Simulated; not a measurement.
# F6CaPb, r2SCAN: a self-consistent calculation at fixed positions

Program: an electronic-structure code (development build), plane waves with its own PAW datasets. The cell matches entry 1537423 of the Crystallography Open Database, at 1.036 times its volume per atom.

## Input

Lengths are in Å, energies in eV and positions fractional. Keys for the starting density, mixing and convergence are left out.

```yaml
crystal:
  lattice:
    - [0.0, 4.28815, 4.28815]
    - [4.28815, 0.0, 4.28815]
    - [4.28815, 4.28815, 0.0]
  atoms:
    - { symbol: F, position: [0.75, 0.25, 0.25] }
    - { symbol: F, position: [0.25, 0.75, 0.25] }
    - { symbol: F, position: [0.25, 0.75, 0.75] }
    - { symbol: F, position: [0.75, 0.25, 0.75] }
    - { symbol: F, position: [0.25, 0.25, 0.75] }
    - { symbol: F, position: [0.75, 0.75, 0.25] }
    - { symbol: Ca, position: [0.5, 0.5, 0.5] }
    - { symbol: Pb, position: [0.0, 0.0, 0.0] }
kpoints:
  mp_grid: { grid: [4, 4, 4], shift: [0.0, 0.0, 0.0] }
magnetization:
  spin_polarized: false
scf:
  occupations: { method: fermi_dirac }
  lower_state_search: "off"
hamiltonian:
  pseudopotentials: { kind: paw }
  xc: r2scan
basis:
  ecutwfc: 500
```

## Result

- Free energy: -18606.3892 eV per cell, -2325.7987 eV per atom (its zero depends on the PAW datasets)
- Energy extrapolated to zero smearing: -18606.3892 eV per cell
- Valence electrons: 66
- k-points at the start of the run: 8
- Spin: not polarised

Electrons near each atom are the smooth valence density's integral over a sphere (radii in Å: F 0.96, Ca 1.40, Pb 1.40). The spheres may overlap, only waves up to 11 Å⁻¹ are summed, and the values aren't ionic charges.

| Atom | Electrons |
|---|---|
| F 1 | 6.72 |
| F 2 | 6.72 |
| F 3 | 6.72 |
| F 4 | 6.72 |
| F 5 | 6.72 |
| F 6 | 6.72 |
| Ca 7 | 8.81 |
| Pb 8 | 11.86 |

Long-wave Fourier components of the smooth valence density, as its integral over the cell times exp(-iG·r), in electrons:

| h k l | d, Å | Re | Im |
|---|---|---|---|
| 0 0 1 | 4.952 | 2.76 | 0.00 |
| 0 1 0 | 4.952 | 2.76 | 0.00 |
| 1 0 0 | 4.952 | 2.76 | 0.00 |
| 1 1 1 | 4.952 | 2.76 | 0.00 |
| 0 1 1 | 4.288 | 29.2 | 0.00 |
| 1 0 1 | 4.288 | 29.2 | 0.00 |
| 1 1 0 | 4.288 | 29.2 | 0.00 |
| 1 2 1 | 3.032 | 1.99 | 0.00 |
| 2 1 1 | 3.032 | 1.99 | 0.00 |
| 0 1 -1 | 3.032 | 1.99 | 0.00 |
| 1 0 -1 | 3.032 | 1.99 | 0.00 |
| 1 1 2 | 3.032 | 1.99 | 0.00 |
| 1 -1 0 | 3.032 | 1.99 | 0.00 |
| 0 1 2 | 2.586 | 1.39 | 0.00 |

This state isn't known to be the ground state.
